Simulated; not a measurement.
# C2Er2Se, PBE: a self-consistent calculation at fixed positions

Program: an electronic-structure code (development build), plane waves with its own PAW datasets. The cell is a slab in vacuum. It was generated, and needn't be a real material.

## Input

Lengths are in Å, energies in eV and positions fractional. Keys for the starting density, mixing and convergence are left out.

```yaml
crystal:
  lattice:
    - [3.807166, 0.0, 0.0]
    - [-0.010332, 6.783245, 0.0]
    - [0.0, 0.0, 19.25493851]
  atoms:
    - { symbol: C, position: [0.419418, 0.617838, 0.49995432] }
    - { symbol: C, position: [0.912602, 0.411527, 0.55855481] }
    - { symbol: Er, position: [0.390623, 0.299554, 0.49350925] }
    - { symbol: Er, position: [0.872932, 0.707946, 0.5490999] }
    - { symbol: Se, position: [0.857852, 0.006136, 0.44144519] }
kpoints:
  mp_grid: { grid: [5, 3, 1], shift: [0.0, 0.0, 0.0] }
magnetization:
  spin_polarized: false
scf:
  occupations: { method: fermi_dirac }
  lower_state_search: "off"
hamiltonian:
  pseudopotentials: { kind: paw }
  xc: pbe
efield:
  axis: 3
  dipole_correction: true
basis:
  ecutwfc: 420
```

## Result

- Free energy: -30138.8279 eV per cell, -6027.7656 eV per atom (its zero depends on the PAW datasets)
- Energy extrapolated to zero smearing: -30138.4206 eV per cell
- Valence electrons: 68
- k-points at the start of the run: 8
- Spin: not polarised

Electrons near each atom are the smooth valence density's integral over a sphere (radii in Å: C 1.06, Er 1.40, Se 1.40). The spheres may overlap, only waves up to 11 Å⁻¹ are summed, and the values aren't ionic charges.

| Atom | Electrons |
|---|---|
| C 1 | 3.59 |
| C 2 | 3.53 |
| Er 3 | 20.15 |
| Er 4 | 20.52 |
| Se 5 | 14.87 |

Long-wave Fourier components of the smooth valence density, as its integral over the cell times exp(-iG·r), in electrons:

| h k l | d, Å | Re | Im |
|---|---|---|---|
| 0 0 1 | 19.255 | -64.8 | 1.36 |
| 0 0 2 | 9.627 | 55.9 | -2.58 |
| 0 1 0 | 6.783 | -2.45 | 0.20 |
| 0 0 3 | 6.418 | -43.3 | 3.53 |
| 0 1 1 | 6.398 | -2.91 | -7.36 |
| 0 1 -1 | 6.398 | 8.73 | 8.29 |
| 0 1 2 | 5.545 | 6.76 | 11.8 |
| 0 1 -2 | 5.545 | -15.1 | -16.5 |
| 0 0 4 | 4.814 | 29.2 | -4.11 |
| 0 1 3 | 4.662 | -8.85 | -12.6 |
| 0 1 -3 | 4.662 | 20.6 | 23.0 |
| 0 1 4 | 3.926 | 9.22 | 10.0 |
| 0 1 -4 | 3.926 | -24.6 | -27.0 |
| 0 0 5 | 3.851 | -15.9 | 4.26 |

This state isn't known to be the ground state.
